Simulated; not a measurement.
# O8K4As4, PBE: a self-consistent calculation at fixed positions

Program: an electronic-structure code (development build), plane waves with its own PAW datasets. The cell is strained, with displaced atoms. It was generated, and needn't be a real material.

## Input

Lengths are in Å, energies in eV and positions fractional. Keys for the starting density, mixing and convergence are left out.

```yaml
crystal:
  lattice:
    - [7.628988, 0.019471, 0.032037]
    - [0.020367, 7.316885, -0.152054]
    - [0.024156, -0.109603, 5.463627]
  atoms:
    - { symbol: O, position: [0.277427, 0.062444, 0.249129] }
    - { symbol: O, position: [0.69503, 0.92675, 0.741042] }
    - { symbol: O, position: [0.281978, 0.454873, 0.773907] }
    - { symbol: O, position: [0.733031, 0.579597, 0.242486] }
    - { symbol: K, position: [0.364538, 0.388726, 0.252604] }
    - { symbol: K, position: [0.679521, 0.585617, 0.739429] }
    - { symbol: K, position: [0.3501, 0.08016, 0.749845] }
    - { symbol: K, position: [0.622983, 0.923302, 0.250498] }
    - { symbol: O, position: [0.281684, 0.724446, 0.015989] }
    - { symbol: O, position: [0.746869, 0.263212, 0.515026] }
    - { symbol: O, position: [0.74303, 0.232176, 0.006793] }
    - { symbol: O, position: [0.253067, 0.740975, 0.518634] }
    - { symbol: As, position: [0.13042, 0.856786, 0.256235] }
    - { symbol: As, position: [0.857841, 0.122974, 0.795965] }
    - { symbol: As, position: [0.127574, 0.63995, 0.721455] }
    - { symbol: As, position: [0.843157, 0.379521, 0.254666] }
kpoints:
  mp_grid: { grid: [3, 3, 4], shift: [0.0, 0.0, 0.0] }
magnetization:
  spin_polarized: false
scf:
  occupations: { method: fermi_dirac }
  lower_state_search: "off"
hamiltonian:
  pseudopotentials: { kind: paw }
  xc: pbe
basis:
  ecutwfc: 420
```

## Result

- Free energy: -30116.3664 eV per cell, -1882.2729 eV per atom (its zero depends on the PAW datasets)
- Energy extrapolated to zero smearing: -30116.3664 eV per cell
- Valence electrons: 144
- k-points at the start of the run: 19
- Spin: not polarised

Electrons near each atom are the smooth valence density's integral over a sphere (radii in Å: O 0.95, K 1.40, As 1.40). The spheres may overlap, only waves up to 11 Å⁻¹ are summed, and the values aren't ionic charges.

| Atom | Electrons |
|---|---|
| O 1 | 5.60 |
| O 2 | 5.58 |
| O 3 | 5.61 |
| O 4 | 5.73 |
| K 5 | 7.87 |
| K 6 | 7.89 |
| K 7 | 7.85 |
| K 8 | 7.86 |
| O 9 | 5.57 |
| O 10 | 5.67 |
| O 11 | 5.92 |
| O 12 | 5.83 |
| As 13 | 14.36 |
| As 14 | 15.04 |
| As 15 | 15.12 |
| As 16 | 15.24 |

Long-wave Fourier components of the smooth valence density, as the integral over the cell of the density times exp(-iG·r), in electrons:

| h k l | d, Å | Re | Im |
|---|---|---|---|
| 1 0 0 | 7.629 | 9.74 | 2.43 |
| 0 1 0 | 7.312 | -0.48 | 2.63 |
| 0 0 1 | 5.460 | 0.70 | -0.39 |
| 1 1 0 | 5.294 | 27.1 | 1.74 |
| 1 -1 0 | 5.264 | -32.0 | -4.21 |
| 0 1 -1 | 4.463 | 4.96 | -5.19 |
| 1 0 1 | 4.459 | -0.99 | 4.63 |
| 1 0 -1 | 4.422 | -0.50 | 1.37 |
| 0 1 1 | 4.292 | 1.88 | -3.70 |
| 1 -1 1 | 3.859 | -23.7 | 5.87 |
| 1 1 -1 | 3.846 | 26.4 | 0.59 |
| 2 0 0 | 3.814 | -52.3 | 0.85 |
| 1 1 1 | 3.757 | -21.2 | -0.65 |
| 1 -1 -1 | 3.724 | 28.1 | 7.10 |

This state isn't known to be the ground state.
